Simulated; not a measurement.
# Na8K4, r2SCAN: a self-consistent calculation at fixed positions

Program: an electronic-structure code (development build), plane waves with its own PAW datasets. The cell matches entry 1538591 of the Crystallography Open Database, at 1.009 times its volume per atom.

## Input

Lengths are in Å, energies in eV and positions fractional. Keys for the starting density, mixing and convergence are left out.

```yaml
crystal:
  lattice:
    - [7.51232686, 0.0, 0.0]
    - [-3.75616343, 6.50586563, 0.0]
    - [0.0, 0.0, 12.32663514]
  atoms:
    - { symbol: Na, position: [0.17, 0.34, 0.25] }
    - { symbol: Na, position: [0.83, 0.17, 0.75] }
    - { symbol: Na, position: [0.66, 0.83, 0.25] }
    - { symbol: Na, position: [0.83, 0.66, 0.75] }
    - { symbol: Na, position: [0.17, 0.83, 0.25] }
    - { symbol: Na, position: [0.34, 0.17, 0.75] }
    - { symbol: K, position: [0.3333, 0.6667, 0.07] }
    - { symbol: K, position: [0.6666, 0.3333, 0.57] }
    - { symbol: K, position: [0.3333, 0.6667, 0.43] }
    - { symbol: K, position: [0.6667, 0.3334, 0.93] }
    - { symbol: Na, position: [0.0, 0.0, 0.0] }
    - { symbol: Na, position: [0.0, 0.0, 0.5] }
kpoints:
  mp_grid: { grid: [3, 3, 2], shift: [0.0, 0.0, 0.5] }
magnetization:
  spin_polarized: false
scf:
  occupations: { method: fermi_dirac, width: 0.024 }
  lower_state_search: "off"
hamiltonian:
  pseudopotentials: { kind: paw }
  xc: r2scan
basis:
  ecutwfc: 500
```

## Result

- Free energy: -18074.6318 eV per cell, -1506.2193 eV per atom (its zero depends on the PAW datasets)
- Energy extrapolated to zero smearing: -18074.6117 eV per cell
- Valence electrons: 108
- k-points at the start of the run: 6
- Spin: not polarised

Electrons near each atom are the smooth valence density's integral over a sphere (radii in Å: Na 1.40, K 1.40). The spheres may overlap, only waves up to 11 Å⁻¹ are summed, and the values aren't ionic charges.

| Atom | Electrons |
|---|---|
| Na 1 | 8.25 |
| Na 2 | 8.25 |
| Na 3 | 8.25 |
| Na 4 | 8.25 |
| Na 5 | 8.25 |
| Na 6 | 8.25 |
| K 7 | 7.83 |
| K 8 | 7.83 |
| K 9 | 7.83 |
| K 10 | 7.83 |
| Na 11 | 8.21 |
| Na 12 | 8.21 |

Long-wave Fourier components of the smooth valence density, as its integral over the cell times exp(-iG·r), in electrons:

| h k l | d, Å | Re | Im |
|---|---|---|---|
| 1 -1 0 | 6.506 | 8.34 | 0.00 |
| 1 0 0 | 6.506 | 8.34 | 0.00 |
| 0 1 0 | 6.506 | 8.34 | 0.00 |
| 0 0 2 | 6.163 | -13.8 | 0.00 |
| 1 -1 1 | 5.754 | 25.3 | 0.00 |
| 1 -1 -1 | 5.754 | -25.3 | 0.00 |
| 1 0 1 | 5.754 | -25.3 | 0.00 |
| 1 0 -1 | 5.754 | 25.3 | 0.00 |
| 0 1 1 | 5.754 | 25.3 | 0.00 |
| 0 1 -1 | 5.754 | -25.3 | 0.00 |
| 1 -1 2 | 4.474 | 0.52 | 0.00 |
| 1 -1 -2 | 4.474 | 0.52 | 0.00 |
| 0 1 2 | 4.474 | 0.52 | 0.00 |
| 0 1 -2 | 4.474 | 0.53 | 0.00 |

This state isn't known to be the ground state.
